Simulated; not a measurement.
# La4Al4O12, PBE: a self-consistent calculation at fixed positions

Program: an electronic-structure code (development build), plane waves with its own PAW datasets. The cell is a slab in vacuum. It was generated, and needn't be a real material.

## Input

Lengths are in Å, energies in eV and positions fractional. Keys for the starting density, mixing and convergence are left out.

```yaml
crystal:
  lattice:
    - [5.387736, 0.0, 0.0]
    - [2.695055, -4.675686, 0.0]
    - [0.0, 0.0, 20.268275]
  atoms:
    - { symbol: La, position: [0.429384, 0.483281, 0.132865] }
    - { symbol: La, position: [0.764761, 0.776716, 0.352614] }
    - { symbol: La, position: [0.807047, 0.825001, 0.036273] }
    - { symbol: La, position: [0.131629, 0.098482, 0.248271] }
    - { symbol: Al, position: [0.127542, 0.12414, 0.081791] }
    - { symbol: Al, position: [0.465609, 0.471564, 0.298727] }
    - { symbol: Al, position: [0.752548, 0.818552, 0.189995] }
    - { symbol: Al, position: [0.150817, 0.119132, 0.415628] }
    - { symbol: O, position: [0.935942, 0.962512, 0.142588] }
    - { symbol: O, position: [0.234654, 0.365584, 0.351335] }
    - { symbol: O, position: [0.777592, 0.303986, 0.032772] }
    - { symbol: O, position: [0.115757, 0.656079, 0.249494] }
    - { symbol: O, position: [0.274154, 0.770488, 0.018865] }
    - { symbol: O, position: [0.612374, 0.103028, 0.2497] }
    - { symbol: O, position: [0.371975, 0.296372, 0.027967] }
    - { symbol: O, position: [0.618171, 0.571802, 0.25095] }
    - { symbol: O, position: [0.466754, 0.965205, 0.133604] }
    - { symbol: O, position: [0.779128, 0.232806, 0.371103] }
    - { symbol: O, position: [0.932164, 0.461779, 0.126945] }
    - { symbol: O, position: [0.285701, 0.804066, 0.355398] }
kpoints:
  mp_grid: { grid: [4, 4, 1], shift: [0.0, 0.5, 0.0] }
magnetization:
  spin_polarized: false
scf:
  occupations: { method: fermi_dirac }
  lower_state_search: "off"
hamiltonian:
  pseudopotentials: { kind: paw }
  xc: pbe
basis:
  ecutwfc: 420
```

## Result

- Free energy: -33981.1040 eV per cell, -1699.0552 eV per atom (its zero depends on the PAW datasets)
- Energy extrapolated to zero smearing: -33980.9805 eV per cell
- Valence electrons: 128
- k-points at the start of the run: 8
- Spin: not polarised

Electrons near each atom are the smooth valence density's integral over a sphere (radii in Å: La 1.40, Al 1.40, O 0.95). The spheres may overlap, only waves up to 11 Å⁻¹ are summed, and the values aren't ionic charges.

| Atom | Electrons |
|---|---|
| La 1 | 8.21 |
| La 2 | 8.20 |
| La 3 | 8.23 |
| La 4 | 8.19 |
| Al 5 | 3.33 |
| Al 6 | 4.73 |
| Al 7 | 3.98 |
| Al 8 | 2.37 |
| O 9 | 5.80 |
| O 10 | 5.70 |
| O 11 | 5.57 |
| O 12 | 5.75 |
| O 13 | 5.51 |
| O 14 | 5.80 |
| O 15 | 5.50 |
| O 16 | 5.90 |
| O 17 | 5.84 |
| O 18 | 5.64 |
| O 19 | 5.76 |
| O 20 | 5.74 |

Long-wave Fourier components of the smooth valence density, as its integral over the cell times exp(-iG·r), in electrons:

| h k l | d, Å | Re | Im |
|---|---|---|---|
| 0 0 1 | 20.268 | 29.8 | -85.9 |
| 0 0 2 | 10.134 | -12.6 | -11.1 |
| 0 0 3 | 6.756 | 23.7 | -15.8 |
| 0 0 4 | 5.067 | -3.91 | -20.6 |
| 0 1 0 | 4.676 | 2.01 | 2.46 |
| 1 1 0 | 4.669 | 5.26 | 5.63 |
| 1 0 0 | 4.668 | -0.97 | 1.48 |
| 0 1 1 | 4.556 | 1.93 | -0.68 |
| 0 1 -1 | 4.556 | -2.68 | 2.17 |
| 1 1 1 | 4.550 | 4.81 | 2.77 |
| 1 1 -1 | 4.550 | 0.01 | 7.27 |
| 1 0 1 | 4.549 | -1.49 | 2.04 |
| 1 0 -1 | 4.549 | -3.00 | 1.56 |
| 0 1 2 | 4.246 | -1.08 | -2.82 |

This state isn't known to be the ground state.
